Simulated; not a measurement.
# Mg3Bi3Ce3, PBE: a self-consistent calculation at fixed positions

Program: an electronic-structure code (development build), plane waves with its own PAW datasets. The cell is a known structure type with other elements put in, then strained and with its atoms displaced. It was generated, and needn't be a real material.

## Input

Lengths are in Å, energies in eV and positions fractional. Keys for the starting density, mixing and convergence are left out.

```yaml
crystal:
  lattice:
    - [3.725886, 7.189586, -0.052445]
    - [-3.874879, 7.275607, -0.153704]
    - [0.061971, -0.072841, 4.877116]
  atoms:
    - { symbol: Mg, position: [0.751067, 0.246139, 0.496269] }
    - { symbol: Mg, position: [0.237519, 0.998785, 0.503396] }
    - { symbol: Mg, position: [0.992264, 0.761263, 0.480373] }
    - { symbol: Bi, position: [0.005252, 0.994203, 0.999006] }
    - { symbol: Bi, position: [0.68195, 0.65829, 0.504642] }
    - { symbol: Bi, position: [0.330702, 0.344108, 0.492882] }
    - { symbol: Ce, position: [0.412592, 0.577048, 0.995954] }
    - { symbol: Ce, position: [0.575879, 0.997023, 0.99481] }
    - { symbol: Ce, position: [0.990799, 0.427635, 0.991206] }
kpoints:
  mp_grid: { grid: [3, 3, 4], shift: [0.5, 0.5, 0.5] }
magnetization:
  spin_polarized: false
scf:
  occupations: { method: fermi_dirac }
  lower_state_search: "off"
hamiltonian:
  pseudopotentials: { kind: paw }
  xc: pbe
basis:
  ecutwfc: 420
```

## Result

- Free energy: -62691.0318 eV per cell, -6965.6702 eV per atom (its zero depends on the PAW datasets)
- Energy extrapolated to zero smearing: -62690.5190 eV per cell
- Valence electrons: 111
- k-points at the start of the run: 18
- Spin: not polarised

Electrons near each atom are the smooth valence density's integral over a sphere (radii in Å: Mg 1.40, Bi 1.40, Ce 1.40). The spheres may overlap, only waves up to 11 Å⁻¹ are summed, and the values aren't ionic charges.

| Atom | Electrons |
|---|---|
| Mg 1 | 8.87 |
| Mg 2 | 8.84 |
| Mg 3 | 8.88 |
| Bi 4 | 12.95 |
| Bi 5 | 12.99 |
| Bi 6 | 12.98 |
| Ce 7 | 9.31 |
| Ce 8 | 9.29 |
| Ce 9 | 9.31 |

Long-wave Fourier components of the smooth valence density, as its integral over the cell times exp(-iG·r), in electrons:

| h k l | d, Å | Re | Im |
|---|---|---|---|
| 1 1 0 | 7.229 | 2.62 | 1.04 |
| 0 1 0 | 6.785 | 1.02 | 1.10 |
| 1 0 0 | 6.668 | 4.00 | 0.45 |
| 0 0 1 | 4.874 | -12.8 | -0.25 |
| 1 2 0 | 4.109 | 15.6 | -4.47 |
| 1 1 -1 | 4.096 | 4.57 | 0.00 |
| 2 1 0 | 4.031 | 15.4 | -0.60 |
| 0 1 -1 | 4.029 | 7.32 | 0.65 |
| 1 1 1 | 3.989 | 8.28 | -0.86 |
| 1 0 1 | 3.952 | 5.56 | -1.93 |
| 1 0 -1 | 3.918 | 6.11 | -0.36 |
| 0 1 1 | 3.892 | 7.62 | 0.60 |
| 1 -1 0 | 3.799 | 14.9 | -5.62 |
| 2 2 0 | 3.615 | 4.98 | 1.42 |

This state isn't known to be the ground state.
